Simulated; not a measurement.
# O2Er2Se, LDA: a self-consistent calculation at fixed positions

Program: an electronic-structure code (development build), plane waves with its own PAW datasets. The cell is strained, with displaced atoms. It was generated, and needn't be a real material.

## Input

Lengths are in Å, energies in eV and positions fractional. Keys for the starting density, mixing and convergence are left out.

```yaml
crystal:
  lattice:
    - [3.732473, -0.009085, -0.034299]
    - [-1.874105, 3.329002, 0.057576]
    - [-0.060992, 0.083007, 6.653294]
  atoms:
    - { symbol: O, position: [0.380627, 0.700675, 0.616239] }
    - { symbol: O, position: [0.689146, 0.372386, 0.372008] }
    - { symbol: Er, position: [0.268031, 0.650832, 0.295135], spin: 3, spin_axis: [-0.00917, 0.01247, 0.99988] }
    - { symbol: Er, position: [0.735229, 0.320347, 0.704833], spin: -3, spin_axis: [-0.00917, 0.01247, 0.99988] }
    - { symbol: Se, position: [0.976231, 0.986798, 0.017402] }
kpoints:
  mp_grid: { grid: [6, 5, 3], shift: [0.5, 0.0, 0.5] }
magnetization:
  noncollinear: true
  spin_orbit: false
scf:
  occupations: { method: fermi_dirac, width: 0.0637 }
hamiltonian:
  pseudopotentials: { kind: paw }
  xc: lda
basis:
  ecutwfc: 420
```

## Result

- Free energy: -30227.7167 eV per cell, -6045.5433 eV per atom (its zero depends on the PAW datasets)
- Energy extrapolated to zero smearing: -30227.5974 eV per cell
- Valence electrons: 72
- k-points at the start of the run: 45
- Spin: spinor wavefunctions
- Total spin moment of the cell: about (-0.1, 0.1, 6.0) μB

Electrons near each atom are the smooth valence density's integral over a sphere (radii in Å: O 0.95, Er 1.40, Se 1.40). The spheres may overlap, only waves up to 11 Å⁻¹ are summed, and the values aren't ionic charges. The spin moments are the program's own, under a smooth weight round each atom that overlaps its neighbours', so an atom can show some of a neighbour's spin and they needn't add up to the total.

| Atom | Electrons | Spin moment (x, y, z), μB |
|---|---|---|
| O 1 | 5.71 | 0.00, 0.00, 0.20 |
| O 2 | 5.75 | 0.00, 0.00, 0.26 |
| Er 3 | 20.37 | -0.03, 0.03, 2.74 |
| Er 4 | 20.13 | -0.03, 0.03, 2.66 |
| Se 5 | 15.19 | 0.00, 0.00, 0.13 |

Long-wave Fourier components of the smooth valence density, as its integral over the cell times exp(-iG·r), in electrons:

| h k l | d, Å | Re | Im |
|---|---|---|---|
| 0 0 1 | 6.651 | -4.63 | -1.93 |
| 0 0 2 | 3.325 | -14.2 | -2.51 |
| 0 1 0 | 3.324 | -8.83 | 0.72 |
| 1 -1 0 | 3.260 | -16.9 | 3.20 |
| 1 0 0 | 3.248 | 2.95 | 2.94 |
| 0 1 1 | 3.003 | 36.9 | 2.62 |
| 1 -1 -1 | 2.961 | 9.25 | 2.70 |
| 0 1 -1 | 2.944 | -0.52 | -2.00 |
| 1 0 -1 | 2.923 | 37.0 | 2.80 |
| 1 0 1 | 2.914 | -6.97 | -0.91 |
| 1 -1 1 | 2.896 | 30.1 | -2.86 |
| 0 1 2 | 2.380 | 14.4 | -2.30 |
| 1 -1 -2 | 2.361 | 25.9 | 0.56 |
| 1 0 -2 | 2.328 | 3.36 | 1.62 |

This state isn't known to be the ground state. An open f shell has many self-consistent states, and a run often ends in a higher one.
